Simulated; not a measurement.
# GaSb, a composed functional: a self-consistent calculation at fixed positions

Program: an electronic-structure code (development build), plane waves with its own PAW datasets. The cell is strained, with displaced atoms. It was generated, and needn't be a real material.

## Input

Lengths are in Å, energies in eV and positions fractional. Keys for the starting density, mixing and convergence are left out.

```yaml
crystal:
  lattice:
    - [0.020221, 3.160387, 3.15319]
    - [3.161509, 0.017238, 3.156173]
    - [3.162053, 3.163915, 0.016693]
  atoms:
    - { symbol: Ga, position: [0.957532, 0.10496, 0.970756] }
    - { symbol: Sb, position: [0.26574, 0.259827, 0.20468] }
kpoints:
  mp_grid: { grid: [5, 5, 5], shift: [0.0, 0.0, 0.0] }
magnetization:
  spin_polarized: false
scf:
  occupations: { method: gaussian, width: 0.181 }
  lower_state_search: "off"
hamiltonian:
  pseudopotentials: { kind: paw }
  xc: { exchange: { rpw86: 0.59, b88: 0.41 }, correlation: lyp }
basis:
  ecutwfc: 420
```

## Result

- Free energy: -10324.0175 eV per cell, -5162.0087 eV per atom (its zero depends on the PAW datasets)
- Energy extrapolated to zero smearing: -10324.0134 eV per cell
- Valence electrons: 28
- k-points at the start of the run: 63
- Spin: not polarised

Electrons near each atom are the smooth valence density's integral over a sphere (radii in Å: Ga 1.40, Sb 1.40). The spheres may overlap, only waves up to 11 Å⁻¹ are summed, and the values aren't ionic charges.

| Atom | Electrons |
|---|---|
| Ga 1 | 12.03 |
| Sb 2 | 13.22 |

Long-wave Fourier components of the smooth valence density, as its integral over the cell times exp(-iG·r), in electrons:

| h k l | d, Å | Re | Im |
|---|---|---|---|
| 1 1 1 | 3.659 | 8.54 | 8.20 |
| 0 0 1 | 3.633 | 12.7 | -8.02 |
| 0 1 0 | 3.632 | 7.24 | -16.3 |
| 1 0 0 | 3.628 | 8.63 | -7.62 |
| 1 0 1 | 3.154 | -0.71 | 2.35 |
| 0 1 1 | 3.152 | -0.75 | -6.30 |
| 1 1 0 | 3.146 | -0.53 | -2.09 |
| 1 1 2 | 2.236 | 13.6 | 2.44 |
| 1 2 1 | 2.234 | 11.5 | -5.38 |
| 2 1 1 | 2.232 | 14.1 | 0.60 |
| 0 1 -1 | 2.223 | 11.2 | -7.89 |
| 1 -1 0 | 2.222 | 11.1 | 5.79 |
| 1 0 -1 | 2.220 | 13.6 | -1.83 |
| 2 1 2 | 1.908 | 8.04 | -3.61 |

This state isn't known to be the ground state.
